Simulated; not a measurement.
# Gd2Be4, r2SCAN: a self-consistent calculation at fixed positions

Program: an electronic-structure code (development build), plane waves with its own PAW datasets. The cell is a known structure type with other elements put in, at an estimated volume. It was generated, and needn't be a real material.

## Input

Lengths are in Å, energies in eV and positions fractional. Keys for the starting density, mixing and convergence are left out.

```yaml
crystal:
  lattice:
    - [0.0, 3.82177205, 3.82177205]
    - [3.82177205, 0.0, 3.82177205]
    - [3.82177205, 3.82177205, 0.0]
  atoms:
    - { symbol: Gd, position: [0.125, 0.125, 0.125], spin: 7.0 }
    - { symbol: Gd, position: [0.875, 0.875, 0.875], spin: -7.0 }
    - { symbol: Be, position: [0.5, 0.5, 0.5], spin: 0.0 }
    - { symbol: Be, position: [0.0, 0.5, 0.5], spin: 0.0 }
    - { symbol: Be, position: [0.5, 0.5, 0.0], spin: 0.0 }
    - { symbol: Be, position: [0.5, 0.0, 0.5], spin: 0.0 }
kpoints:
  mp_grid: { grid: [4, 4, 4], shift: [0.0, 0.0, 0.0] }
magnetization:
  spin_polarized: true
scf:
  occupations: { method: fermi_dirac, width: 0.0403 }
hamiltonian:
  pseudopotentials: { kind: paw }
  xc: r2scan
basis:
  ecutwfc: 500
```

## Result

- Free energy: -19064.3534 eV per cell, -3177.3922 eV per atom (its zero depends on the PAW datasets)
- Energy extrapolated to zero smearing: -19064.3480 eV per cell
- Valence electrons: 44
- k-points at the start of the run: 8
- Spin: collinear
- Total spin moment of the cell: about 0.0 μB

Electrons near each atom are the smooth valence density's integral over a sphere (radii in Å: Gd 1.40, Be 1.31). The spheres may overlap, only waves up to 11 Å⁻¹ are summed, and the values aren't ionic charges. The spin moments are the program's own, from other spheres that don't overlap.

| Atom | Electrons | Spin moment, μB |
|---|---|---|
| Gd 1 | 15.70 | 7.21 |
| Gd 2 | 15.70 | -7.21 |
| Be 3 | 1.50 | 0.00 |
| Be 4 | 1.50 | 0.00 |
| Be 5 | 1.50 | 0.00 |
| Be 6 | 1.50 | 0.00 |

Long-wave Fourier components of the smooth valence density, as its integral over the cell times exp(-iG·r), in electrons:

| h k l | d, Å | Re | Im |
|---|---|---|---|
| 0 1 0 | 4.413 | 16.7 | 0.00 |
| 1 0 0 | 4.413 | 16.7 | 0.00 |
| 0 0 1 | 4.413 | 16.7 | 0.00 |
| 1 1 1 | 4.413 | -16.7 | 0.00 |
| 0 1 -1 | 2.702 | 18.7 | 0.00 |
| 1 0 -1 | 2.702 | 18.7 | 0.00 |
| 1 -1 0 | 2.702 | 18.7 | 0.00 |
| 1 1 2 | 2.702 | -18.7 | 0.00 |
| 1 2 1 | 2.702 | -18.7 | 0.00 |
| 2 1 1 | 2.702 | -18.7 | 0.00 |
| 0 2 1 | 2.305 | -11.5 | 0.00 |
| 1 2 0 | 2.305 | -11.5 | 0.00 |
| 2 0 1 | 2.305 | -11.5 | 0.00 |
| 2 1 0 | 2.305 | -11.5 | 0.00 |

This state isn't known to be the ground state.
